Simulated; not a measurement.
# Au3La, r2SCAN: a self-consistent calculation at fixed positions

Program: an electronic-structure code (development build), plane waves with its own PAW datasets. The cell is a known structure type with other elements put in, then strained and with its atoms displaced. It was generated, and needn't be a real material.

## Input

Lengths are in Å, energies in eV and positions fractional. Keys for the starting density, mixing and convergence are left out.

```yaml
crystal:
  lattice:
    - [4.365759, 0.015657, 0.037576]
    - [0.015657, 4.253724, -0.017678]
    - [0.037576, -0.017678, 4.456708]
  atoms:
    - { symbol: Au, position: [0.002075, 0.529407, 0.486973] }
    - { symbol: Au, position: [0.462047, 0.035555, 0.547067] }
    - { symbol: Au, position: [0.518389, 0.53942, 0.958529] }
    - { symbol: La, position: [0.038441, 0.962615, 0.026754] }
kpoints:
  mp_grid: { grid: [4, 4, 4], shift: [0.5, 0.0, 0.5] }
magnetization:
  spin_polarized: false
scf:
  occupations: { method: fermi_dirac, width: 0.0509 }
  lower_state_search: "off"
hamiltonian:
  pseudopotentials: { kind: paw }
  xc: r2scan
basis:
  ecutwfc: 500
```

## Result

- Free energy: -45756.4238 eV per cell, -11439.1059 eV per atom (its zero depends on the PAW datasets)
- Energy extrapolated to zero smearing: -45756.4153 eV per cell
- Valence electrons: 68
- k-points at the start of the run: 32
- Spin: not polarised

Electrons near each atom are the smooth valence density's integral over a sphere (radii in Å: Au 1.40, La 1.40). The spheres may overlap, only waves up to 11 Å⁻¹ are summed, and the values aren't ionic charges.

| Atom | Electrons |
|---|---|
| Au 1 | 17.96 |
| Au 2 | 17.96 |
| Au 3 | 18.00 |
| La 4 | 8.37 |

Long-wave Fourier components of the smooth valence density, as its integral over the cell times exp(-iG·r), in electrons:

| h k l | d, Å | Re | Im |
|---|---|---|---|
| 0 0 1 | 4.456 | -8.46 | 5.91 |
| 1 0 0 | 4.365 | -8.22 | -3.60 |
| 0 1 0 | 4.253 | -8.33 | 4.62 |
| 1 0 1 | 3.145 | -8.15 | -5.00 |
| 1 0 -1 | 3.092 | -8.70 | 11.4 |
| 0 1 -1 | 3.090 | -7.03 | 3.38 |
| 0 1 1 | 3.064 | -6.29 | 4.93 |
| 1 1 0 | 3.058 | -8.34 | -2.14 |
| 1 -1 0 | 3.035 | -6.89 | -7.66 |
| 1 -1 1 | 2.530 | 30.6 | 6.17 |
| 1 1 1 | 2.528 | 31.8 | -5.40 |
| 1 1 -1 | 2.514 | 29.4 | -4.95 |
| 1 -1 -1 | 2.488 | 28.8 | 5.49 |
| 0 0 2 | 2.228 | 24.3 | 0.16 |

This state isn't known to be the ground state.
